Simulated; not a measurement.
# Bi2Te2Se4, PBE: a self-consistent calculation at fixed positions

Program: an electronic-structure code (development build), plane waves with its own PAW datasets. The cell is a known structure type with other elements put in, then strained and with its atoms displaced. It was generated, and needn't be a real material.

## Input

Lengths are in Å, energies in eV and positions fractional. Keys for the starting density, mixing and convergence are left out.

```yaml
crystal:
  lattice:
    - [0.10567, -0.042592, 6.859671]
    - [4.399354, -4.311548, 3.522866]
    - [4.304898, 4.322762, -3.390256]
  atoms:
    - { symbol: Bi, position: [0.30595, 0.994162, 0.066425] }
    - { symbol: Bi, position: [0.747225, 0.013736, 0.013567] }
    - { symbol: Te, position: [0.768113, 0.539688, 0.565811] }
    - { symbol: Te, position: [0.206231, 0.535593, 0.497655] }
    - { symbol: Se, position: [0.721845, 0.502413, 0.825323] }
    - { symbol: Se, position: [0.136097, 0.215914, 0.537982] }
    - { symbol: Se, position: [0.323179, 0.558686, 0.164505] }
    - { symbol: Se, position: [0.872052, 0.817211, 0.513302] }
kpoints:
  mp_grid: { grid: [4, 3, 3], shift: [0.0, 0.0, 0.5] }
magnetization:
  spin_polarized: false
scf:
  occupations: { method: fermi_dirac }
  lower_state_search: "off"
hamiltonian:
  pseudopotentials: { kind: paw }
  xc: pbe
basis:
  ecutwfc: 420
```

## Result

- Free energy: -60622.6215 eV per cell, -7577.8277 eV per atom (its zero depends on the PAW datasets)
- Energy extrapolated to zero smearing: -60622.5222 eV per cell
- Valence electrons: 126
- k-points at the start of the run: 19
- Spin: not polarised

Electrons near each atom are the smooth valence density's integral over a sphere (radii in Å: Bi 1.40, Te 1.40, Se 1.40). The spheres may overlap, only waves up to 11 Å⁻¹ are summed, and the values aren't ionic charges.

| Atom | Electrons |
|---|---|
| Bi 1 | 12.63 |
| Bi 2 | 12.63 |
| Te 3 | 14.59 |
| Te 4 | 14.33 |
| Se 5 | 15.39 |
| Se 6 | 15.00 |
| Se 7 | 14.77 |
| Se 8 | 15.33 |

Long-wave Fourier components of the smooth valence density, as its integral over the cell times exp(-iG·r), in electrons:

| h k l | d, Å | Re | Im |
|---|---|---|---|
| 0 0 1 | 6.122 | -16.6 | 4.15 |
| 0 1 0 | 6.105 | -20.5 | 10.2 |
| 1 1 0 | 5.468 | -9.21 | -1.17 |
| 1 1 -1 | 5.392 | -1.55 | 5.82 |
| 1 0 0 | 5.327 | 10.9 | 1.77 |
| 1 0 -1 | 5.307 | -1.46 | -5.88 |
| 0 1 1 | 4.351 | 27.2 | -12.6 |
| 0 1 -1 | 4.296 | 17.3 | 6.85 |
| 2 1 -1 | 3.428 | 4.62 | -11.6 |
| 1 2 0 | 3.423 | -32.0 | 11.2 |
| 1 1 1 | 3.413 | 38.1 | -11.4 |
| 1 2 -1 | 3.391 | 32.5 | -6.37 |
| 1 0 1 | 3.365 | -50.4 | 8.55 |
| 1 1 -2 | 3.358 | -21.6 | 9.69 |

This state isn't known to be the ground state.
